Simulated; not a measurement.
# ScB2, PBE: a self-consistent calculation at fixed positions

Program: an electronic-structure code (development build), plane waves with its own PAW datasets. The cell matches entry 1510831 of the Crystallography Open Database, at 1.005 times its volume per atom.

## Input

Lengths are in Å, energies in eV and positions fractional. Keys for the starting density, mixing and convergence are left out.

```yaml
crystal:
  lattice:
    - [1.577626, 2.732529, 0.0]
    - [-1.577626, 2.732529, 0.0]
    - [0.0, 0.0, 3.525869]
  atoms:
    - { symbol: Sc, position: [0.0, 0.0, 0.0] }
    - { symbol: B, position: [0.3333, 0.3334, 0.5] }
    - { symbol: B, position: [0.6666, 0.6667, 0.5] }
kpoints:
  mp_grid: { grid: [7, 7, 5], shift: [0.0, 0.0, 0.0] }
magnetization:
  spin_polarized: false
scf:
  occupations: { method: fermi_dirac }
  lower_state_search: "off"
hamiltonian:
  pseudopotentials: { kind: paw }
  xc: pbe
basis:
  ecutwfc: 420
```

## Result

- Free energy: -2450.1887 eV per cell, -816.7296 eV per atom (its zero depends on the PAW datasets)
- Energy extrapolated to zero smearing: -2450.1731 eV per cell
- Valence electrons: 17
- k-points at the start of the run: 48
- Spin: not polarised

Electrons near each atom are the smooth valence density's integral over a sphere (radii in Å: Sc 1.40, B 1.15). The spheres may overlap, only waves up to 11 Å⁻¹ are summed, and the values aren't ionic charges.

| Atom | Electrons |
|---|---|
| Sc 1 | 9.90 |
| B 2 | 3.15 |
| B 3 | 3.15 |

Long-wave Fourier components of the smooth valence density, as its integral over the cell times exp(-iG·r), in electrons:

| h k l | d, Å | Re | Im |
|---|---|---|---|
| 0 0 1 | 3.526 | 3.72 | 0.00 |
| 1 1 0 | 2.732 | 4.60 | 0.00 |
| 0 1 0 | 2.732 | 4.60 | 0.00 |
| 1 0 0 | 2.732 | 4.60 | 0.00 |
| 1 1 1 | 2.160 | 5.19 | 0.00 |
| 1 1 -1 | 2.160 | 5.19 | 0.00 |
| 0 1 1 | 2.160 | 5.19 | 0.00 |
| 0 1 -1 | 2.160 | 5.19 | 0.00 |
| 1 0 1 | 2.160 | 5.19 | 0.00 |
| 1 0 -1 | 2.160 | 5.19 | 0.00 |
| 0 0 2 | 1.763 | 3.85 | 0.00 |
| 1 2 0 | 1.578 | 2.81 | 0.00 |
| 2 1 0 | 1.578 | 2.81 | 0.00 |
| 1 -1 0 | 1.578 | 2.81 | 0.00 |

This state isn't known to be the ground state.
